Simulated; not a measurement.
# CdSnNa2S4, a composed functional: a self-consistent calculation at fixed positions

Program: an electronic-structure code (development build), plane waves with its own PAW datasets. The cell is strained, with displaced atoms. It was generated, and needn't be a real material.

## Input

Lengths are in Å, energies in eV and positions fractional. Keys for the starting density, mixing and convergence are left out.

```yaml
crystal:
  lattice:
    - [4.722744, 4.70281, 0.018429]
    - [4.794145, -4.773157, 0.037297]
    - [4.737652, -0.025863, -4.694597]
  atoms:
    - { symbol: Cd, position: [0.049458, 0.995745, 0.474223] }
    - { symbol: Sn, position: [0.214278, 0.738123, 0.004649] }
    - { symbol: Na, position: [0.77319, 0.205885, 0.013335] }
    - { symbol: Na, position: [0.523816, 0.435004, 0.497385] }
    - { symbol: S, position: [0.588643, 0.793673, 0.014455] }
    - { symbol: S, position: [0.163701, 0.371244, 0.02292] }
    - { symbol: S, position: [0.32767, 0.048447, 0.565252] }
    - { symbol: S, position: [0.927221, 0.659167, 0.433924] }
kpoints:
  mp_grid: { grid: [2, 2, 2], shift: [0, 0, 0] }
magnetization:
  spin_polarized: false
scf:
  occupations: { method: methfessel_paxton, width: 0.1662 }
hamiltonian:
  pseudopotentials: { kind: paw }
  xc:
    exchange: pbe
    correlation: pbe
    exx: { coeff: 0.436, omega: 0.304 }
basis:
  ecutwfc: 420
```

## Result

The hybrid ran on the mesh above. Its free energy and density were then corrected to a 4×3×4 mesh, by adding the change that a PBE run showed between the two meshes.

- Free energy: -20883.6657 eV per cell, -2610.4582 eV per atom (its zero depends on the PAW datasets)
- Valence electrons: 76
- k-points at the start of the run: 8
- Spin: not polarised

Electrons near each atom are the smooth valence density's integral over a sphere (radii in Å: Cd 1.40, Sn 1.40, Na 1.40, S 1.32). The spheres may overlap, only waves up to 11 Å⁻¹ are summed, and the values aren't ionic charges.

| Atom | Electrons |
|---|---|
| Cd 1 | 18.78 |
| Sn 2 | 12.42 |
| Na 3 | 8.15 |
| Na 4 | 8.29 |
| S 5 | 5.27 |
| S 6 | 5.38 |
| S 7 | 5.56 |
| S 8 | 5.43 |

Long-wave Fourier components of the smooth valence density, as the integral over the cell of the density times exp(-iG·r), in electrons:

| h k l | d, Å | Re | Im |
|---|---|---|---|
| 0 1 0 | 5.526 | 11.3 | 4.94 |
| 0 1 1 | 5.474 | -10.5 | 5.65 |
| 1 0 0 | 5.457 | 12.7 | -11.0 |
| 1 0 1 | 5.434 | -6.67 | -4.10 |
| 1 1 1 | 4.758 | -5.20 | 3.05 |
| 1 -1 0 | 4.738 | 5.77 | -8.06 |
| 0 0 1 | 4.722 | -5.12 | -4.85 |
| 0 2 1 | 3.382 | -37.6 | -1.30 |
| 1 1 0 | 3.369 | 25.3 | -0.85 |
| 1 -1 1 | 3.351 | -31.6 | 20.0 |
| 1 -1 -1 | 3.338 | -31.7 | 23.4 |
| 1 1 2 | 3.335 | 24.7 | 3.45 |
| 2 0 1 | 3.332 | -34.7 | -4.42 |
| 1 2 1 | 2.887 | -3.94 | 7.83 |

This state isn't known to be the ground state.
